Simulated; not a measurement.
# S6PdTa2, r2SCAN: a self-consistent calculation at fixed positions

Program: an electronic-structure code (development build), plane waves with its own PAW datasets. The cell matches entry 4344384 of the Crystallography Open Database, at 1.039 times its volume per atom.

## Input

Lengths are in Å, energies in eV and positions fractional. Keys for the starting density, mixing and convergence are left out.

```yaml
crystal:
  lattice:
    - [0.0, 3.314262, 0.0]
    - [5.969622, -1.657131, 0.0]
    - [-1.592932, 1.657131, -9.102217]
  atoms:
    - { symbol: S, position: [0.01129, 0.78154, 0.75896] }
    - { symbol: S, position: [0.98871, 0.21846, 0.24104] }
    - { symbol: Pd, position: [0.0, 0.0, 0.0] }
    - { symbol: S, position: [0.78096, 0.68914, 0.12722] }
    - { symbol: S, position: [0.21904, 0.31086, 0.87278] }
    - { symbol: Ta, position: [0.31514, 0.92395, 0.29367] }
    - { symbol: Ta, position: [0.68486, 0.07605, 0.70633] }
    - { symbol: S, position: [0.34127, 0.22245, 0.53991] }
    - { symbol: S, position: [0.65873, 0.77755, 0.46009] }
kpoints:
  mp_grid: { grid: [6, 3, 2], shift: [0.0, 0.5, 0.5] }
magnetization:
  spin_polarized: false
scf:
  occupations: { method: fermi_dirac, width: 0.0143 }
  lower_state_search: "off"
hamiltonian:
  pseudopotentials: { kind: paw }
  xc: r2scan
basis:
  ecutwfc: 500
```

## Result

- Free energy: -32317.9319 eV per cell, -3590.8813 eV per atom (its zero depends on the PAW datasets)
- Energy extrapolated to zero smearing: -32317.9319 eV per cell
- Valence electrons: 80
- k-points at the start of the run: 18
- Spin: not polarised

Electrons near each atom are the smooth valence density's integral over a sphere (radii in Å: S 1.32, Pd 1.40, Ta 1.40). The spheres may overlap, only waves up to 11 Å⁻¹ are summed, and the values aren't ionic charges.

| Atom | Electrons |
|---|---|
| S 1 | 5.40 |
| S 2 | 5.40 |
| Pd 3 | 17.46 |
| S 4 | 5.42 |
| S 5 | 5.42 |
| Ta 6 | 11.13 |
| Ta 7 | 11.13 |
| S 8 | 5.42 |
| S 9 | 5.42 |

Long-wave Fourier components of the smooth valence density, as its integral over the cell times exp(-iG·r), in electrons:

| h k l | d, Å | Re | Im |
|---|---|---|---|
| 0 0 1 | 9.102 | 8.23 | 0.00 |
| 0 1 0 | 5.880 | 34.4 | 0.00 |
| 0 1 -1 | 5.380 | -1.51 | 0.00 |
| 0 1 1 | 4.592 | 14.3 | 0.00 |
| 0 0 2 | 4.551 | -2.26 | 0.00 |
| 0 1 -2 | 3.943 | 2.31 | 0.00 |
| 0 1 2 | 3.332 | -0.12 | 0.00 |
| 1 0 0 | 3.167 | 10.3 | 0.00 |
| 1 -1 1 | 3.167 | 10.3 | 0.00 |
| 1 0 1 | 3.117 | 11.0 | 0.00 |
| 1 -1 0 | 3.117 | 11.0 | 0.00 |
| 0 0 3 | 3.034 | 12.6 | 0.00 |
| 0 2 -1 | 2.950 | 5.16 | 0.00 |
| 0 2 0 | 2.940 | 5.81 | 0.00 |

This state isn't known to be the ground state.
